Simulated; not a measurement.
# Mn4Cr8S15Pd, r2SCAN: a self-consistent calculation at fixed positions

Program: an electronic-structure code (development build), plane waves with its own PAW datasets. The cell is a crystal's, with a point defect. It was generated, and needn't be a real material.

## Input

Lengths are in Å, energies in eV and positions fractional. Keys for the starting density, mixing and convergence are left out.

```yaml
crystal:
  lattice:
    - [-5.281859, -0.057166, 5.019447]
    - [5.213845, 0.030999, 4.951433]
    - [0.088165, 10.261151, -0.026167]
  atoms:
    - { symbol: Mn, position: [0.002362, 0.019534, 0.004722], spin: 4.5 }
    - { symbol: Mn, position: [0.492621, 0.495755, 0.494962], spin: 4.5 }
    - { symbol: Mn, position: [0.999904, 0.479345, 0.256156], spin: 4.5 }
    - { symbol: Mn, position: [0.496483, 0.000402, 0.7276], spin: 4.5 }
    - { symbol: Cr, position: [0.022468, 0.260359, 0.629628], spin: 3.0 }
    - { symbol: Cr, position: [0.490264, 0.744793, 0.125345], spin: 3.0 }
    - { symbol: Cr, position: [0.257141, 0.49386, 0.888158], spin: 3.0 }
    - { symbol: Cr, position: [0.760401, 0.997646, 0.398679], spin: 3.0 }
    - { symbol: Cr, position: [0.247304, 0.989764, 0.380012], spin: 3.0 }
    - { symbol: Cr, position: [0.743385, 0.507166, 0.871542], spin: 3.0 }
    - { symbol: Cr, position: [0.9841, 0.750596, 0.625784], spin: 3.0 }
    - { symbol: Cr, position: [0.490191, 0.246376, 0.131136], spin: 3.0 }
    - { symbol: S, position: [0.016313, 0.767605, 0.375987], spin: 0.0 }
    - { symbol: S, position: [0.493192, 0.279582, 0.89095], spin: 0.0 }
    - { symbol: S, position: [0.263731, 0.007628, 0.125259], spin: 0.0 }
    - { symbol: S, position: [0.745848, 0.484388, 0.633084], spin: 0.0 }
    - { symbol: S, position: [0.289672, 0.502701, 0.102991], spin: 0.0 }
    - { symbol: Pd, position: [0.776064, 0.009941, 0.612493], spin: 1.0 }
    - { symbol: S, position: [0.996687, 0.288424, 0.867039], spin: 0.0 }
    - { symbol: S, position: [0.509646, 0.778726, 0.366779], spin: 0.0 }
    - { symbol: S, position: [0.232555, 0.994808, 0.611877], spin: 0.0 }
    - { symbol: S, position: [0.731298, 0.483685, 0.114373], spin: 0.0 }
    - { symbol: S, position: [0.999612, 0.752799, 0.879974], spin: 0.0 }
    - { symbol: S, position: [0.483025, 0.208356, 0.351195], spin: 0.0 }
    - { symbol: S, position: [0.997065, 0.229228, 0.378314], spin: 0.0 }
    - { symbol: S, position: [0.487932, 0.731756, 0.873783], spin: 0.0 }
    - { symbol: S, position: [0.224379, 0.511833, 0.636697], spin: 0.0 }
    - { symbol: S, position: [0.712834, 0.009995, 0.129034], spin: 0.0 }
kpoints:
  mp_grid: { grid: [3, 3, 2], shift: [0.5, 0.0, 0.5] }
magnetization:
  spin_polarized: true
scf:
  occupations: { method: gaussian, width: 0.1532 }
hamiltonian:
  pseudopotentials: { kind: paw }
  xc: r2scan
basis:
  ecutwfc: 500
```

## Result

- Free energy: -63274.4288 eV per cell, -2259.8010 eV per atom (its zero depends on the PAW datasets)
- Energy extrapolated to zero smearing: -63274.4288 eV per cell
- Valence electrons: 280
- k-points at the start of the run: 9
- Spin: collinear

Electrons near each atom are the smooth valence density's integral over a sphere (radii in Å: Mn 1.40, Cr 1.40, S 1.32, Pd 1.40). The spheres may overlap, only waves up to 11 Å⁻¹ are summed, and the values aren't ionic charges. The spin moments are the program's own, from other spheres that don't overlap.

| Atom | Electrons | Spin moment, μB |
|---|---|---|
| Mn 1 | 14.23 | 3.98 |
| Mn 2 | 14.04 | 4.13 |
| Mn 3 | 14.15 | 3.98 |
| Mn 4 | 14.18 | 4.01 |
| Cr 5 | 13.23 | 2.88 |
| Cr 6 | 13.20 | 2.82 |
| Cr 7 | 13.45 | 2.69 |
| Cr 8 | 13.42 | 2.69 |
| Cr 9 | 13.37 | 2.79 |
| Cr 10 | 13.16 | 2.93 |
| Cr 11 | 13.10 | 3.05 |
| Cr 12 | 13.51 | 2.71 |
| S 13 | 5.46 | -0.06 |
| S 14 | 5.44 | -0.08 |
| S 15 | 5.50 | -0.07 |
| S 16 | 5.42 | -0.06 |
| S 17 | 5.61 | -0.04 |
| Pd 18 | 17.64 | 0.13 |
| S 19 | 5.49 | -0.06 |
| S 20 | 5.45 | -0.07 |
| S 21 | 5.51 | -0.07 |
| S 22 | 5.42 | -0.07 |
| S 23 | 5.38 | -0.06 |
| S 24 | 5.52 | -0.06 |
| S 25 | 5.53 | -0.05 |
| S 26 | 5.43 | -0.07 |
| S 27 | 5.46 | -0.06 |
| S 28 | 5.39 | -0.08 |

Long-wave Fourier components of the smooth valence density, as the integral over the cell of the density times exp(-iG·r), in electrons:

| h k l | d, Å | Re | Im |
|---|---|---|---|
| 0 0 1 | 10.260 | -10.9 | 7.31 |
| 1 0 0 | 7.276 | 0.26 | 6.85 |
| 0 1 0 | 7.181 | 11.3 | -4.41 |
| 1 0 -1 | 5.979 | -4.90 | -24.2 |
| 0 1 1 | 5.905 | -27.1 | -7.75 |
| 1 0 1 | 5.893 | -23.5 | 2.79 |
| 0 1 -1 | 5.861 | -23.4 | 3.55 |
| 1 -1 0 | 5.247 | 4.31 | 13.3 |
| 0 0 2 | 5.130 | 7.21 | -13.8 |
| 1 1 0 | 4.985 | 2.64 | 7.86 |
| 1 -1 -1 | 4.704 | 8.62 | -10.4 |
| 1 -1 1 | 4.640 | -5.05 | -4.45 |
| 1 1 -1 | 4.493 | 9.52 | -8.89 |
| 1 1 1 | 4.475 | -5.38 | -10.3 |

This state isn't known to be the ground state.
